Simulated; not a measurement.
# Se4Rh2NiCl, r2SCAN with spin-orbit coupling: a self-consistent calculation at fixed positions

Program: an electronic-structure code (development build), plane waves with its own PAW datasets. The cell is a crystal's, with a point defect. It was generated, and needn't be a real material.

## Input

Lengths are in Å, energies in eV and positions fractional. Keys for the starting density, mixing and convergence are left out.

```yaml
crystal:
  lattice:
    - [0.006256, 3.922929, 0.028401]
    - [6.631746, -1.950905, -0.067507]
    - [3.262469, -0.03791, -5.971426]
  atoms:
    - { symbol: Se, position: [0.085292, 0.228796, 0.515427] }
    - { symbol: Se, position: [0.901715, 0.771787, 0.460155] }
    - { symbol: Se, position: [0.61996, 0.24637, 0.041801] }
    - { symbol: Se, position: [0.356861, 0.746529, 0.011369] }
    - { symbol: Rh, position: [0.720328, 0.495255, 0.267489] }
    - { symbol: Rh, position: [0.305002, 0.561994, 0.755814] }
    - { symbol: Ni, position: [0.941306, 0.988512, 0.992793] }
    - { symbol: Cl, position: [0.309703, 0.024474, 0.423097] }
kpoints:
  mp_grid: { grid: [5, 3, 3], shift: [0.0, 0.0, 0.5] }
magnetization:
  noncollinear: true
  spin_orbit: true
scf:
  occupations: { method: fermi_dirac }
hamiltonian:
  pseudopotentials: { kind: paw_fr }
  xc: r2scan
basis:
  ecutwfc: 500
```

## Result

- Free energy: -41638.7147 eV per cell, -5204.8393 eV per atom (its zero depends on the PAW datasets)
- Energy extrapolated to zero smearing: -41638.6167 eV per cell
- Valence electrons: 123
- k-points at the start of the run: 23
- Spin: spinor wavefunctions, with every site's spin moment under 0.01 μB

Electrons near each atom are the smooth valence density's integral over a sphere (radii in Å: Se 1.40, Rh 1.40, Ni 1.38, Cl 1.28). The spheres may overlap, only waves up to 11 Å⁻¹ are summed, and the values aren't ionic charges.

| Atom | Electrons |
|---|---|
| Se 1 | 15.10 |
| Se 2 | 15.53 |
| Se 3 | 14.97 |
| Se 4 | 15.08 |
| Rh 5 | 16.15 |
| Rh 6 | 15.98 |
| Ni 7 | 17.32 |
| Cl 8 | 6.78 |

Long-wave Fourier components of the smooth valence density, as its integral over the cell times exp(-iG·r), in electrons:

| h k l | d, Å | Re | Im |
|---|---|---|---|
| 0 0 1 | 5.945 | 10.5 | -8.65 |
| 0 1 0 | 5.797 | -2.71 | 5.49 |
| 0 1 1 | 5.791 | 4.51 | 1.89 |
| 1 0 0 | 3.727 | 9.63 | 1.54 |
| 1 -1 0 | 3.705 | 12.5 | 0.11 |
| 1 -1 -1 | 3.414 | 12.4 | 7.69 |
| 0 1 -1 | 3.404 | 12.1 | 3.06 |
| 0 1 2 | 3.401 | 29.8 | -1.74 |
| 1 0 1 | 3.382 | 4.38 | 5.49 |
| 0 2 1 | 3.317 | 18.1 | 2.83 |
| 1 0 -1 | 2.973 | -40.3 | 3.58 |
| 0 0 2 | 2.972 | 34.3 | 3.19 |
| 1 -1 1 | 2.929 | -42.4 | 7.11 |
| 1 1 1 | 2.913 | 23.2 | 15.8 |

A later search on this cell and these settings reached a state 12 meV per atom lower, so the state above isn't the ground state.
